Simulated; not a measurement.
# CoMnO2Bi2F2Ca2, a composed functional: a self-consistent calculation at fixed positions

Program: an electronic-structure code (development build), plane waves with its own PAW datasets. The cell is a stack of two films. It was generated, and needn't be a real material.

## Input

Lengths are in Å, energies in eV and positions fractional. Keys for the starting density, mixing and convergence are left out.

```yaml
crystal:
  lattice:
    - [3.392684, 0.008441, -0.008439]
    - [0.008441, 3.238171, 0.010751]
    - [-0.050211, 0.063967, 19.562823]
  atoms:
    - { symbol: Co, position: [0.020052, 0.648373, 0.030805], spin: 3.0 }
    - { symbol: Mn, position: [0.602559, 0.125878, 0.092335], spin: 4.5 }
    - { symbol: O, position: [0.232285, 0.60721, 0.787803], spin: 0.0 }
    - { symbol: O, position: [0.798955, 0.246889, 0.777017], spin: 0.0 }
    - { symbol: Bi, position: [0.201211, 0.174017, 0.697189], spin: 0.0 }
    - { symbol: Bi, position: [0.778284, 0.630038, 0.852553], spin: 0.0 }
    - { symbol: F, position: [0.140147, 0.708827, 0.339929], spin: 0.0 }
    - { symbol: F, position: [0.553684, 0.228562, 0.342863], spin: 0.0 }
    - { symbol: Ca, position: [0.13175, 0.197238, 0.436643], spin: 0.0 }
    - { symbol: Ca, position: [0.698156, 0.727904, 0.249344], spin: 0.0 }
kpoints:
  mp_grid: { grid: [5, 6, 1], shift: [0.5, 0.0, 0.5] }
magnetization:
  spin_polarized: true
scf:
  occupations: { method: fermi_dirac }
hamiltonian:
  pseudopotentials: { kind: paw }
  xc: { exchange: r2scan, correlation: pbe }
basis:
  ecutwfc: 500
```

## Result

- Free energy: -40247.5285 eV per cell, -4024.7528 eV per atom (its zero depends on the PAW datasets)
- Energy extrapolated to zero smearing: -40247.4663 eV per cell
- Valence electrons: 108
- k-points at the start of the run: 16
- Spin: collinear
- Total spin moment of the cell: about 6.0 μB

Electrons near each atom are the smooth valence density's integral over a sphere (radii in Å: Co 1.39, Mn 1.40, O 0.95, Bi 1.40, F 0.96, Ca 1.40). The spheres may overlap, only waves up to 11 Å⁻¹ are summed, and the values aren't ionic charges. The spin moments are the program's own, from other spheres that don't overlap.

| Atom | Electrons | Spin moment, μB |
|---|---|---|
| Co 1 | 16.14 | 2.02 |
| Mn 2 | 13.95 | 3.94 |
| O 3 | 5.85 | 0.00 |
| O 4 | 5.90 | 0.00 |
| Bi 5 | 12.78 | 0.00 |
| Bi 6 | 13.19 | 0.00 |
| F 7 | 6.77 | 0.00 |
| F 8 | 6.77 | 0.00 |
| Ca 9 | 8.34 | 0.00 |
| Ca 10 | 8.37 | -0.03 |

Long-wave Fourier components of the smooth valence density, as its integral over the cell times exp(-iG·r), in electrons:

| h k l | d, Å | Re | Im |
|---|---|---|---|
| 0 0 1 | 19.562 | 18.9 | 0.67 |
| 0 0 2 | 9.781 | -13.0 | 9.06 |
| 0 0 3 | 6.521 | 13.5 | -35.3 |
| 0 0 4 | 4.891 | 1.13 | -24.9 |
| 0 0 5 | 3.913 | -6.15 | -20.6 |
| 1 0 0 | 3.393 | 10.8 | 3.93 |
| 1 0 -1 | 3.346 | -2.95 | 7.24 |
| 1 0 1 | 3.340 | 9.45 | 26.5 |
| 0 0 6 | 3.260 | 2.73 | -12.9 |
| 0 1 0 | 3.238 | -5.24 | -0.08 |
| 1 0 -2 | 3.210 | 11.1 | -6.98 |
| 1 0 2 | 3.200 | 7.85 | 2.37 |
| 0 1 1 | 3.198 | -2.87 | 8.61 |
| 0 1 -1 | 3.191 | -13.3 | 21.3 |

This state isn't known to be the ground state.
